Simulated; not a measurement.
# MgC3, r2SCAN: a self-consistent calculation at fixed positions

Program: an electronic-structure code (development build), plane waves with its own PAW datasets. The cell is a crystal's, with a point defect. It was generated, and needn't be a real material.

## Input

Lengths are in Å, energies in eV and positions fractional. Keys for the starting density, mixing and convergence are left out.

```yaml
crystal:
  lattice:
    - [2.427334, 2.361935, 0.01728]
    - [2.470829, -2.406643, 0.009269]
    - [-1.270692, 0.003118, -4.982622]
  atoms:
    - { symbol: Mg, position: [0.18734, 0.185871, 0.79808] }
    - { symbol: C, position: [0.303623, 0.301781, 0.267621] }
    - { symbol: C, position: [0.679418, 0.69851, 0.737174] }
    - { symbol: C, position: [0.51333, 0.506627, 0.503237] }
kpoints:
  mp_grid: { grid: [5, 5, 4], shift: [0.0, 0.0, 0.0] }
magnetization:
  spin_polarized: false
scf:
  occupations: { method: fermi_dirac }
  lower_state_search: "off"
hamiltonian:
  pseudopotentials: { kind: paw }
  xc: r2scan
basis:
  ecutwfc: 500
```

## Result

- Free energy: -2676.7967 eV per cell, -669.1992 eV per atom (its zero depends on the PAW datasets)
- Energy extrapolated to zero smearing: -2676.7616 eV per cell
- Valence electrons: 22
- k-points at the start of the run: 51
- Spin: not polarised

Electrons near each atom are the smooth valence density's integral over a sphere (radii in Å: Mg 1.40, C 1.06). The spheres may overlap, only waves up to 11 Å⁻¹ are summed, and the values aren't ionic charges.

| Atom | Electrons |
|---|---|
| Mg 1 | 8.89 |
| C 2 | 3.77 |
| C 3 | 4.14 |
| C 4 | 4.60 |

Long-wave Fourier components of the smooth valence density, as its integral over the cell times exp(-iG·r), in electrons:

| h k l | d, Å | Re | Im |
|---|---|---|---|
| 0 0 1 | 4.976 | -1.18 | 8.09 |
| 0 1 0 | 3.393 | -1.25 | -6.56 |
| 1 0 0 | 3.330 | -1.61 | -6.56 |
| 0 1 -1 | 3.069 | 1.64 | -4.58 |
| 1 0 -1 | 3.031 | 1.43 | -4.34 |
| 0 1 1 | 2.596 | 5.01 | 0.50 |
| 1 0 1 | 2.563 | 5.11 | 0.15 |
| 0 0 2 | 2.488 | -7.08 | 3.60 |
| 1 1 -1 | 2.386 | -9.26 | 2.99 |
| 1 -1 0 | 2.384 | 11.5 | 0.07 |
| 1 1 0 | 2.369 | -5.31 | -4.91 |
| 0 1 -2 | 2.202 | -6.22 | 3.10 |
| 1 0 -2 | 2.191 | -5.96 | 3.25 |
| 1 -1 -1 | 2.153 | 0.32 | -5.75 |

This state isn't known to be the ground state.
